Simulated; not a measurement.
# Ni2Ga4, PBE: a self-consistent calculation at fixed positions

Program: an electronic-structure code (development build), plane waves with its own PAW datasets. The cell is a known structure type with other elements put in, then strained and with its atoms displaced. It was generated, and needn't be a real material.

## Input

Lengths are in Å, energies in eV and positions fractional. Keys for the starting density, mixing and convergence are left out.

```yaml
crystal:
  lattice:
    - [-0.032936, 4.698972, -0.009225]
    - [-0.026261, -2.357998, 4.443068]
    - [4.102154, 2.320851, -0.044875]
  atoms:
    - { symbol: Ni, position: [0.007336, 0.000888, 0.996524] }
    - { symbol: Ni, position: [0.250226, 0.494503, 0.495811] }
    - { symbol: Ga, position: [0.665008, 0.000614, 0.677079] }
    - { symbol: Ga, position: [0.347646, 0.019494, 0.333996] }
    - { symbol: Ga, position: [0.573443, 0.498868, 0.849229] }
    - { symbol: Ga, position: [0.917956, 0.486906, 0.141332] }
kpoints:
  mp_grid: { grid: [5, 4, 5], shift: [0.5, 0.0, 0.0] }
magnetization:
  spin_polarized: false
scf:
  occupations: { method: fermi_dirac }
  lower_state_search: "off"
hamiltonian:
  pseudopotentials: { kind: paw }
  xc: pbe
basis:
  ecutwfc: 420
```

## Result

- Free energy: -26812.3581 eV per cell, -4468.7263 eV per atom (its zero depends on the PAW datasets)
- Energy extrapolated to zero smearing: -26812.3117 eV per cell
- Valence electrons: 88
- k-points at the start of the run: 51
- Spin: not polarised

Electrons near each atom are the smooth valence density's integral over a sphere (radii in Å: Ni 1.38, Ga 1.40). The spheres may overlap, only waves up to 11 Å⁻¹ are summed, and the values aren't ionic charges.

| Atom | Electrons |
|---|---|
| Ni 1 | 17.66 |
| Ni 2 | 17.64 |
| Ga 3 | 12.23 |
| Ga 4 | 12.22 |
| Ga 5 | 12.26 |
| Ga 6 | 12.24 |

Long-wave Fourier components of the smooth valence density, as its integral over the cell times exp(-iG·r), in electrons:

| h k l | d, Å | Re | Im |
|---|---|---|---|
| 0 1 0 | 4.438 | -0.04 | -2.94 |
| 0 0 1 | 4.118 | 2.81 | 0.65 |
| 1 0 0 | 3.735 | 3.68 | -5.70 |
| 1 -1 0 | 3.718 | 5.36 | 5.27 |
| 1 -1 1 | 3.708 | 3.87 | -5.98 |
| 1 0 1 | 3.671 | 5.28 | 6.86 |
| 0 1 -1 | 3.048 | 9.23 | -0.20 |
| 0 1 1 | 2.990 | 6.23 | 1.13 |
| 1 1 0 | 2.407 | 2.84 | 4.42 |
| 1 -2 1 | 2.405 | 3.07 | 3.72 |
| 1 -2 0 | 2.393 | 4.60 | -6.64 |
| 1 1 1 | 2.376 | 5.32 | -5.37 |
| 2 -1 1 | 2.349 | -0.02 | -2.03 |
| 1 0 -1 | 2.312 | 27.4 | 26.0 |

This state isn't known to be the ground state.
